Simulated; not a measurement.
# O8TaRb3, a composed functional: a self-consistent calculation at fixed positions

Program: an electronic-structure code (development build), plane waves with its own PAW datasets. The cell is a slab in vacuum. It was generated, and needn't be a real material.

## Input

Lengths are in Å, energies in eV and positions fractional. Keys for the starting density, mixing and convergence are left out.

```yaml
crystal:
  lattice:
    - [10.612701, 0.0, 0.0]
    - [-0.680204, -6.319004, 0.0]
    - [0.0, 0.0, 19.63117514]
  atoms:
    - { symbol: O, position: [0.973067, 0.148815, 0.5269862] }
    - { symbol: O, position: [0.676451, 0.724102, 0.53412697] }
    - { symbol: O, position: [0.331974, 0.809898, 0.55179948] }
    - { symbol: O, position: [0.530276, 0.360107, 0.56701522] }
    - { symbol: Ta, position: [0.014855, 0.977743, 0.43298478] }
    - { symbol: Rb, position: [0.749763, 0.323021, 0.50778576] }
    - { symbol: O, position: [0.078629, 0.050865, 0.53531518] }
    - { symbol: O, position: [0.636043, 0.932558, 0.54320423] }
    - { symbol: O, position: [0.369082, 0.695338, 0.49537797] }
    - { symbol: O, position: [0.935104, 0.668197, 0.45345759] }
    - { symbol: Rb, position: [0.38796, 0.169033, 0.47316224] }
    - { symbol: Rb, position: [0.123988, 0.516904, 0.54750262] }
kpoints:
  mp_grid: { grid: [2, 3, 1], shift: [0.5, 0.5, 0.0] }
magnetization:
  spin_polarized: false
scf:
  occupations: { method: cold, width: 0.0726 }
  lower_state_search: "off"
hamiltonian:
  pseudopotentials: { kind: paw }
  xc: { exchange: r2scan, correlation: pbe }
efield:
  axis: 3
  dipole_correction: true
  amplitude: 0.157
basis:
  ecutwfc: 500
```

## Result

- Free energy: -24302.2852 eV per cell, -2025.1904 eV per atom (its zero depends on the PAW datasets)
- Energy extrapolated to zero smearing: -24302.2834 eV per cell
- Valence electrons: 88
- k-points at the start of the run: 3
- Spin: not polarised

Electrons near each atom are the smooth valence density's integral over a sphere (radii in Å: O 0.95, Ta 1.40, Rb 1.40). The spheres may overlap, only waves up to 11 Å⁻¹ are summed, and the values aren't ionic charges.

| Atom | Electrons |
|---|---|
| O 1 | 5.84 |
| O 2 | 5.44 |
| O 3 | 5.59 |
| O 4 | 5.30 |
| Ta 5 | 10.78 |
| Rb 6 | 7.50 |
| O 7 | 5.81 |
| O 8 | 5.48 |
| O 9 | 5.57 |
| O 10 | 5.49 |
| Rb 11 | 7.49 |
| Rb 12 | 7.49 |

Long-wave Fourier components of the smooth valence density, as the integral over the cell of the density times exp(-iG·r), in electrons:

| h k l | d, Å | Re | Im |
|---|---|---|---|
| 0 0 1 | 19.631 | -83.5 | 4.11 |
| 1 0 0 | 10.552 | 8.52 | -1.91 |
| 0 0 2 | 9.816 | 71.1 | -8.22 |
| 1 0 1 | 9.294 | -7.83 | -4.96 |
| 1 0 -1 | 9.294 | -7.37 | 8.18 |
| 1 0 2 | 7.187 | 5.67 | 10.5 |
| 1 0 -2 | 7.187 | 4.74 | -12.1 |
| 0 0 3 | 6.544 | -53.7 | 12.0 |
| 0 1 0 | 6.319 | 10.3 | 2.40 |
| 0 1 1 | 6.015 | -8.68 | -6.22 |
| 0 1 -1 | 6.015 | -10.3 | 1.79 |
| 1 -1 0 | 5.697 | 5.40 | -1.99 |
| 1 0 3 | 5.561 | -2.88 | -13.2 |
| 1 0 -3 | 5.561 | -1.39 | 12.9 |

This state isn't known to be the ground state.
